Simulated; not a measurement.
# Mg2Te4, a composed functional: a self-consistent calculation at fixed positions

Program: an electronic-structure code (development build), plane waves with its own PAW datasets. The cell is a known structure type with other elements put in, at an estimated volume. It was generated, and needn't be a real material.

## Input

Lengths are in Å, energies in eV and positions fractional. Keys for the starting density, mixing and convergence are left out.

```yaml
crystal:
  lattice:
    - [6.049683, 0.0, 0.0]
    - [0.0, 6.049683, 0.0]
    - [0.0, 0.0, 3.993864]
  atoms:
    - { symbol: Mg, position: [0.0, 0.0, 0.0] }
    - { symbol: Mg, position: [0.5, 0.5, 0.5] }
    - { symbol: Te, position: [0.303, 0.303, 0.0] }
    - { symbol: Te, position: [0.197, 0.803, 0.5] }
    - { symbol: Te, position: [0.697, 0.697, 0.0] }
    - { symbol: Te, position: [0.803, 0.197, 0.5] }
kpoints:
  mp_grid: { grid: [2, 2, 3], shift: [0, 0, 0] }
magnetization:
  spin_polarized: false
scf:
  occupations: { method: fermi_dirac, width: 0.0741 }
hamiltonian:
  pseudopotentials: { kind: paw }
  xc: { exchange: pbesol, correlation: pbesol, exx: { coeff: 0.088 } }
basis:
  ecutwfc: 420
```

## Result

The hybrid ran on the mesh above. Its free energy and density were then corrected to a 3×3×5 mesh, by adding the change that a PBEsol run showed between the two meshes.

- Free energy: -31468.0380 eV per cell, -5244.6730 eV per atom (its zero depends on the PAW datasets)
- Valence electrons: 84
- k-points at the start of the run: 6
- Spin: not polarised

Electrons near each atom are the smooth valence density's integral over a sphere (radii in Å: Mg 1.40, Te 1.40). The spheres may overlap, only waves up to 11 Å⁻¹ are summed, and the values aren't ionic charges.

| Atom | Electrons |
|---|---|
| Mg 1 | 9.55 |
| Mg 2 | 9.55 |
| Te 3 | 14.19 |
| Te 4 | 14.19 |
| Te 5 | 14.19 |
| Te 6 | 14.19 |

Long-wave Fourier components of the smooth valence density, as its integral over the cell times exp(-iG·r), in electrons:

| h k l | d, Å | Re | Im |
|---|---|---|---|
| 1 1 0 | 4.278 | 21.4 | 0.00 |
| 1 -1 0 | 4.278 | 21.4 | 0.00 |
| 0 1 1 | 3.333 | 1.49 | 0.00 |
| 0 1 -1 | 3.333 | 1.49 | 0.00 |
| 1 0 1 | 3.333 | 1.49 | 0.00 |
| 1 0 -1 | 3.333 | 1.49 | 0.00 |
| 0 2 0 | 3.025 | -15.4 | 0.00 |
| 2 0 0 | 3.025 | -15.4 | 0.00 |
| 1 1 1 | 2.919 | -32.7 | 0.00 |
| 1 1 -1 | 2.919 | -32.7 | 0.00 |
| 1 -1 1 | 2.919 | 32.7 | 0.00 |
| 1 -1 -1 | 2.919 | 32.7 | 0.00 |
| 1 2 0 | 2.705 | 19.9 | 0.00 |
| 1 -2 0 | 2.705 | -19.9 | 0.00 |

This state isn't known to be the ground state.
